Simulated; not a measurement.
# Co8B2Ce2, r2SCAN: a self-consistent calculation at fixed positions

Program: an electronic-structure code (development build), plane waves with its own PAW datasets. The cell is strained, with displaced atoms. It was generated, and needn't be a real material.

## Input

Lengths are in Å, energies in eV and positions fractional. Keys for the starting density, mixing and convergence are left out.

```yaml
crystal:
  lattice:
    - [5.006836, -0.014935, 0.038607]
    - [-2.516352, 4.39459, -0.07232]
    - [0.053471, -0.084788, 6.900831]
  atoms:
    - { symbol: Co, position: [0.367195, 0.680401, 0.018037] }
    - { symbol: Co, position: [0.628578, 0.311222, 0.008357] }
    - { symbol: B, position: [0.337784, 0.668496, 0.500421] }
    - { symbol: B, position: [0.65299, 0.340142, 0.502084] }
    - { symbol: Co, position: [0.494269, 0.996814, 0.287615] }
    - { symbol: Co, position: [0.495108, 0.515275, 0.28921] }
    - { symbol: Co, position: [0.992979, 0.471377, 0.288091] }
    - { symbol: Co, position: [0.018978, 0.503665, 0.726625] }
    - { symbol: Co, position: [0.49476, 0.503582, 0.712983] }
    - { symbol: Co, position: [0.510535, 0.008997, 0.719158] }
    - { symbol: Ce, position: [0.011323, 0.026016, 0.497508] }
    - { symbol: Ce, position: [0.994918, 0.015292, 0.004057] }
kpoints:
  mp_grid: { grid: [4, 4, 3], shift: [0.5, 0.0, 0.5] }
magnetization:
  spin_polarized: false
scf:
  occupations: { method: fermi_dirac, width: 0.1032 }
  lower_state_search: standard
hamiltonian:
  pseudopotentials: { kind: paw }
  xc: r2scan
basis:
  ecutwfc: 500
```

## Result

- Free energy: -54545.6175 eV per cell, -4545.4681 eV per atom (its zero depends on the PAW datasets)
- Energy extrapolated to zero smearing: -54545.3393 eV per cell
- Valence electrons: 166
- k-points at the start of the run: 24
- Spin: not polarised

Electrons near each atom are the smooth valence density's integral over a sphere (radii in Å: Co 1.39, B 1.15, Ce 1.40). The spheres may overlap, only waves up to 11 Å⁻¹ are summed, and the values aren't ionic charges.

| Atom | Electrons |
|---|---|
| Co 1 | 16.96 |
| Co 2 | 16.88 |
| B 3 | 3.14 |
| B 4 | 3.05 |
| Co 5 | 17.23 |
| Co 6 | 17.33 |
| Co 7 | 17.16 |
| Co 8 | 17.02 |
| Co 9 | 17.22 |
| Co 10 | 17.11 |
| Ce 11 | 9.46 |
| Ce 12 | 9.47 |

Long-wave Fourier components of the smooth valence density, as its integral over the cell times exp(-iG·r), in electrons:

| h k l | d, Å | Re | Im |
|---|---|---|---|
| 0 0 1 | 6.899 | 6.11 | -2.52 |
| 0 1 0 | 4.386 | -28.2 | -3.30 |
| 1 -1 0 | 4.359 | -28.0 | 7.68 |
| 1 0 0 | 4.338 | -36.8 | -2.21 |
| 0 1 -1 | 3.743 | -3.22 | 0.05 |
| 1 -1 1 | 3.728 | -2.88 | -0.50 |
| 1 0 1 | 3.674 | -9.42 | 2.04 |
| 1 0 -1 | 3.670 | -9.86 | -0.54 |
| 0 1 1 | 3.661 | -3.17 | 0.46 |
| 1 -1 -1 | 3.643 | -6.76 | -1.19 |
| 0 0 2 | 3.449 | -32.0 | -0.94 |
| 0 1 -2 | 2.744 | 16.8 | -0.89 |
| 1 -1 2 | 2.739 | 20.4 | -4.94 |
| 1 0 2 | 2.701 | 9.74 | 4.47 |

This state isn't known to be the ground state.
